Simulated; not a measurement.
# Hg2P2S6, BLYP: a self-consistent calculation at fixed positions

Program: an electronic-structure code (development build), plane waves with its own PAW datasets. The cell is a known structure type with other elements put in, at an estimated volume, with no exact symmetry. It was generated, and needn't be a real material.

## Input

Lengths are in Å, energies in eV and positions fractional. Keys for the starting density, mixing and convergence are left out.

```yaml
crystal:
  lattice:
    - [3.13520313, 5.3676991, -0.00064803]
    - [-3.08984307, 5.34151126, -0.02288732]
    - [-3.08174975, 1.75758793, 6.57583042]
  atoms:
    - { symbol: Hg, position: [0.31968, 0.343029, 0.988754] }
    - { symbol: Hg, position: [0.668867, 0.656357, 0.007489] }
    - { symbol: P, position: [0.062185, 0.888058, 0.165578] }
    - { symbol: P, position: [0.935008, 0.120012, 0.821231] }
    - { symbol: S, position: [0.755101, 0.138062, 0.259412] }
    - { symbol: S, position: [0.088932, 0.507604, 0.260405] }
    - { symbol: S, position: [0.401082, 0.837008, 0.255776] }
    - { symbol: S, position: [0.234397, 0.863764, 0.746973] }
    - { symbol: S, position: [0.903062, 0.49291, 0.740368] }
    - { symbol: S, position: [0.607188, 0.160084, 0.740639] }
kpoints:
  mp_grid: { grid: [4, 4, 3], shift: [0.5, 0.0, 0.0] }
magnetization:
  spin_polarized: false
scf:
  occupations: { method: fermi_dirac }
hamiltonian:
  pseudopotentials: { kind: paw }
  xc: blyp
basis:
  ecutwfc: 420
```

## Result

- Free energy: -34641.2974 eV per cell, -3464.1297 eV per atom (its zero depends on the PAW datasets)
- Energy extrapolated to zero smearing: -34641.2971 eV per cell
- Valence electrons: 86
- k-points at the start of the run: 24
- Spin: not polarised

Electrons near each atom are the smooth valence density's integral over a sphere (radii in Å: Hg 1.40, P 1.39, S 1.32). The spheres may overlap, only waves up to 11 Å⁻¹ are summed, and the values aren't ionic charges.

| Atom | Electrons |
|---|---|
| Hg 1 | 18.54 |
| Hg 2 | 18.55 |
| P 3 | 5.30 |
| P 4 | 5.58 |
| S 5 | 5.34 |
| S 6 | 5.38 |
| S 7 | 5.42 |
| S 8 | 5.46 |
| S 9 | 5.44 |
| S 10 | 5.48 |

Long-wave Fourier components of the smooth valence density, as the integral over the cell of the density times exp(-iG·r), in electrons:

| h k l | d, Å | Re | Im |
|---|---|---|---|
| 0 0 1 | 6.591 | 37.8 | 0.56 |
| 1 0 0 | 5.216 | -8.09 | -0.09 |
| 1 1 0 | 5.174 | -9.16 | -0.70 |
| 0 1 1 | 5.164 | -9.15 | 0.21 |
| 1 0 -1 | 4.732 | -10.4 | -1.10 |
| 0 1 0 | 4.730 | -11.7 | -0.14 |
| 1 1 1 | 4.700 | -11.1 | -0.54 |
| 1 0 1 | 3.654 | -12.3 | -0.46 |
| 1 1 -1 | 3.640 | -12.9 | -0.88 |
| 0 1 2 | 3.619 | -13.6 | -0.25 |
| 0 0 2 | 3.295 | 6.59 | 0.58 |
| 0 1 -1 | 3.195 | -17.4 | 0.25 |
| 1 0 -2 | 3.185 | -16.1 | -0.51 |
| 1 1 2 | 3.174 | -16.9 | -0.85 |

This state isn't known to be the ground state.
